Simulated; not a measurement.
# PbSb, PBE: a self-consistent calculation at fixed positions

Program: an electronic-structure code (development build), plane waves with its own PAW datasets. The cell is a slab in vacuum. It was generated, and needn't be a real material.

## Input

Lengths are in Å, energies in eV and positions fractional. Keys for the starting density, mixing and convergence are left out.

```yaml
crystal:
  lattice:
    - [4.869786, 0.0, 0.0]
    - [-0.106744, 6.246885, 0.0]
    - [0.0, 0.0, 14.307574]
  atoms:
    - { symbol: Pb, position: [0.69254, 0.282015, 0.086] }
    - { symbol: Sb, position: [0.859438, 0.74334, 0.091859] }
kpoints:
  mp_grid: { grid: [4, 3, 1], shift: [0.0, 0.0, 0.0] }
magnetization:
  spin_polarized: false
scf:
  occupations: { method: fermi_dirac }
  lower_state_search: "off"
hamiltonian:
  pseudopotentials: { kind: paw }
  xc: pbe
basis:
  ecutwfc: 420
```

## Result

- Free energy: -18388.4508 eV per cell, -9194.2254 eV per atom (its zero depends on the PAW datasets)
- Energy extrapolated to zero smearing: -18388.4050 eV per cell
- Valence electrons: 29
- k-points at the start of the run: 7
- Spin: not polarised

Electrons near each atom are the smooth valence density's integral over a sphere (radii in Å: Pb 1.40, Sb 1.40). The spheres may overlap, only waves up to 11 Å⁻¹ are summed, and the values aren't ionic charges.

| Atom | Electrons |
|---|---|
| Pb 1 | 11.83 |
| Sb 2 | 12.88 |

Long-wave Fourier components of the smooth valence density, as its integral over the cell times exp(-iG·r), in electrons:

| h k l | d, Å | Re | Im |
|---|---|---|---|
| 0 0 1 | 14.308 | 23.8 | -14.9 |
| 0 0 2 | 7.154 | 11.1 | -23.0 |
| 0 1 0 | 6.247 | -2.94 | 1.67 |
| 0 1 1 | 5.725 | -1.20 | 2.63 |
| 0 1 -1 | 5.725 | -3.65 | -0.33 |
| 1 0 0 | 4.869 | 3.84 | 19.1 |
| 0 0 3 | 4.769 | -2.40 | -22.1 |
| 0 1 2 | 4.705 | 0.54 | 2.24 |
| 0 1 -2 | 4.705 | -2.90 | -2.35 |
| 1 0 1 | 4.609 | 12.9 | 13.7 |
| 1 0 -1 | 4.609 | -6.80 | 18.0 |
| 1 0 2 | 4.025 | 16.7 | 4.28 |
| 1 0 -2 | 4.025 | -14.3 | 10.9 |
| 1 -1 0 | 3.873 | 0.07 | -12.0 |

This state isn't known to be the ground state.
